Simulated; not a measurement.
# Se2KCr, PBE: a self-consistent calculation at fixed positions

Program: an electronic-structure code (development build), plane waves with its own PAW datasets. The cell is a known structure type with other elements put in, then strained and with its atoms displaced. It was generated, and needn't be a real material.

## Input

Lengths are in Å, energies in eV and positions fractional. Keys for the starting density, mixing and convergence are left out.

```yaml
crystal:
  lattice:
    - [3.648634, 0.015185, 0.018049]
    - [-1.811166, 3.229443, 0.012161]
    - [0.02642, -2.11033, 7.423774]
  atoms:
    - { symbol: Se, position: [0.284897, 0.562111, 0.83801] }
    - { symbol: Se, position: [0.755781, 0.462283, 0.163476] }
    - { symbol: K, position: [0.506989, 0.017331, 0.498424] }
    - { symbol: Cr, position: [0.01239, 0.995547, 0.993227] }
kpoints:
  mp_grid: { grid: [6, 6, 3], shift: [0.5, 0.0, 0.5] }
magnetization:
  spin_polarized: false
scf:
  occupations: { method: fermi_dirac }
  lower_state_search: "off"
hamiltonian:
  pseudopotentials: { kind: paw }
  xc: pbe
basis:
  ecutwfc: 420
```

## Result

- Free energy: -15855.4234 eV per cell, -3963.8558 eV per atom (its zero depends on the PAW datasets)
- Energy extrapolated to zero smearing: -15855.3242 eV per cell
- Valence electrons: 55
- k-points at the start of the run: 54
- Spin: not polarised

Electrons near each atom are the smooth valence density's integral over a sphere (radii in Å: Se 1.40, K 1.40, Cr 1.40). The spheres may overlap, only waves up to 11 Å⁻¹ are summed, and the values aren't ionic charges.

| Atom | Electrons |
|---|---|
| Se 1 | 15.26 |
| Se 2 | 15.20 |
| K 3 | 7.86 |
| Cr 4 | 13.60 |

Long-wave Fourier components of the smooth valence density, as its integral over the cell times exp(-iG·r), in electrons:

| h k l | d, Å | Re | Im |
|---|---|---|---|
| 0 0 1 | 7.437 | 20.6 | 0.39 |
| 0 0 2 | 3.719 | 5.03 | 1.12 |
| 0 1 -1 | 3.197 | -0.76 | 0.88 |
| 1 0 0 | 3.164 | 2.39 | -0.26 |
| 1 -1 0 | 3.135 | -0.54 | -1.12 |
| 0 1 0 | 3.119 | -6.43 | 1.35 |
| 1 0 -1 | 3.055 | -5.13 | 1.02 |
| 1 -1 1 | 3.049 | -6.29 | 0.95 |
| 1 0 1 | 2.787 | 30.1 | -2.68 |
| 0 1 -2 | 2.784 | 28.2 | -2.09 |
| 1 -1 -1 | 2.752 | 28.1 | -1.73 |
| 0 1 1 | 2.636 | -10.9 | 2.28 |
| 1 -1 2 | 2.585 | -10.9 | 0.36 |
| 1 0 -2 | 2.577 | -12.4 | 0.86 |

This state isn't known to be the ground state.
